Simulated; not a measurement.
# Na2Se4Sb2, PBE: a self-consistent calculation at fixed positions

Program: an electronic-structure code (development build), plane waves with its own PAW datasets. The cell is a known structure type with other elements put in, at an estimated volume. It was generated, and needn't be a real material.

## Input

Lengths are in Å, energies in eV and positions fractional. Keys for the starting density, mixing and convergence are left out.

```yaml
crystal:
  lattice:
    - [6.002933, 0.0, 0.0]
    - [-0.007334, 5.999843, 0.0]
    - [-2.801932, -2.807607, 5.813894]
  atoms:
    - { symbol: Na, position: [0.3684, 0.6338, 0.7495] }
    - { symbol: Na, position: [0.6316, 0.3662, 0.2505] }
    - { symbol: Se, position: [0.3091, 0.1319, 0.7399] }
    - { symbol: Se, position: [0.6909, 0.8681, 0.2601] }
    - { symbol: Sb, position: [0.10271, 0.89721, 0.25] }
    - { symbol: Sb, position: [0.89729, 0.10279, 0.75] }
    - { symbol: Se, position: [0.1319, 0.3093, 0.2406] }
    - { symbol: Se, position: [0.8681, 0.6907, 0.7594] }
kpoints:
  mp_grid: { grid: [4, 4, 3], shift: [0.5, 0.0, 0.0] }
magnetization:
  spin_polarized: false
scf:
  occupations: { method: fermi_dirac }
  lower_state_search: "off"
hamiltonian:
  pseudopotentials: { kind: paw }
  xc: pbe
basis:
  ecutwfc: 420
```

## Result

- Free energy: -37823.0010 eV per cell, -4727.8751 eV per atom (its zero depends on the PAW datasets)
- Energy extrapolated to zero smearing: -37823.0003 eV per cell
- Valence electrons: 112
- k-points at the start of the run: 24
- Spin: not polarised

Electrons near each atom are the smooth valence density's integral over a sphere (radii in Å: Na 1.40, Se 1.40, Sb 1.40). The spheres may overlap, only waves up to 11 Å⁻¹ are summed, and the values aren't ionic charges.

| Atom | Electrons |
|---|---|
| Na 1 | 8.25 |
| Na 2 | 8.25 |
| Se 3 | 15.09 |
| Se 4 | 15.09 |
| Sb 5 | 13.05 |
| Sb 6 | 13.05 |
| Se 7 | 15.10 |
| Se 8 | 15.10 |

Long-wave Fourier components of the smooth valence density, as the integral over the cell of the density times exp(-iG·r), in electrons:

| h k l | d, Å | Re | Im |
|---|---|---|---|
| 0 0 1 | 5.814 | -0.17 | 0.00 |
| 1 0 0 | 5.406 | 17.7 | 0.00 |
| 0 1 0 | 5.403 | 17.8 | 0.00 |
| 1 0 -1 | 5.260 | -0.64 | 0.00 |
| 0 1 -1 | 5.259 | 0.80 | 0.00 |
| 1 -1 0 | 4.246 | 27.6 | 0.00 |
| 1 1 -1 | 4.236 | -0.18 | 0.00 |
| 1 1 0 | 3.503 | -10.7 | 0.00 |
| 1 -1 1 | 3.430 | 9.64 | 0.00 |
| 1 -1 -1 | 3.428 | -9.73 | 0.00 |
| 1 1 -2 | 3.349 | 12.2 | 0.00 |
| 1 0 1 | 3.307 | 4.70 | 0.00 |
| 0 1 1 | 3.305 | -4.80 | 0.00 |
| 0 1 -2 | 3.207 | -8.18 | 0.00 |

This state isn't known to be the ground state.
